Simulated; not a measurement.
# Ti2As2Te2, r2SCAN: a self-consistent calculation at fixed positions

Program: an electronic-structure code (development build), plane waves with its own PAW datasets. The cell is strained, with displaced atoms. It was generated, and needn't be a real material.

## Input

Lengths are in Å, energies in eV and positions fractional. Keys for the starting density, mixing and convergence are left out.

```yaml
crystal:
  lattice:
    - [-0.031114, 5.44169, -0.024051]
    - [3.71326, -0.021179, -0.011274]
    - [1.861258, 2.739566, -6.503098]
  atoms:
    - { symbol: Ti, position: [0.131629, 0.678723, 0.740845] }
    - { symbol: Ti, position: [0.868816, 0.364846, 0.205297] }
    - { symbol: As, position: [0.250158, 0.965566, 0.999221] }
    - { symbol: As, position: [0.777401, 0.883607, 0.017576] }
    - { symbol: Te, position: [0.277598, 0.274001, 0.432837] }
    - { symbol: Te, position: [0.709597, 0.7351, 0.563935] }
kpoints:
  mp_grid: { grid: [4, 5, 3], shift: [0.5, 0.0, 0.0] }
magnetization:
  spin_polarized: false
scf:
  occupations: { method: fermi_dirac }
  lower_state_search: "off"
hamiltonian:
  pseudopotentials: { kind: paw }
  xc: r2scan
basis:
  ecutwfc: 500
```

## Result

- Free energy: -28730.7191 eV per cell, -4788.4532 eV per atom (its zero depends on the PAW datasets)
- Energy extrapolated to zero smearing: -28730.6967 eV per cell
- Valence electrons: 86
- k-points at the start of the run: 30
- Spin: not polarised

Electrons near each atom are the smooth valence density's integral over a sphere (radii in Å: Ti 1.40, As 1.40, Te 1.40). The spheres may overlap, only waves up to 11 Å⁻¹ are summed, and the values aren't ionic charges.

| Atom | Electrons |
|---|---|
| Ti 1 | 10.89 |
| Ti 2 | 11.00 |
| As 3 | 14.08 |
| As 4 | 14.39 |
| Te 5 | 14.20 |
| Te 6 | 14.14 |

Long-wave Fourier components of the smooth valence density, as its integral over the cell times exp(-iG·r), in electrons:

| h k l | d, Å | Re | Im |
|---|---|---|---|
| 0 0 1 | 6.485 | 3.72 | -1.30 |
| 1 0 1 | 5.034 | 14.0 | 1.83 |
| 1 0 0 | 5.002 | 9.89 | -0.42 |
| 0 1 1 | 3.575 | -0.88 | 8.65 |
| 0 1 0 | 3.564 | 7.59 | 11.2 |
| 1 0 2 | 3.400 | 8.74 | -2.74 |
| 1 0 -1 | 3.370 | 2.52 | 2.17 |
| 0 0 2 | 3.243 | 20.4 | -6.96 |
| 1 -1 0 | 3.083 | 10.5 | -4.45 |
| 1 1 1 | 3.051 | 3.04 | -0.66 |
| 0 1 2 | 2.825 | 33.9 | 7.80 |
| 0 1 -1 | 2.808 | 34.7 | 5.60 |
| 1 -1 -1 | 2.785 | -14.3 | -3.44 |
| 1 -1 1 | 2.785 | -9.79 | -5.50 |

This state isn't known to be the ground state.
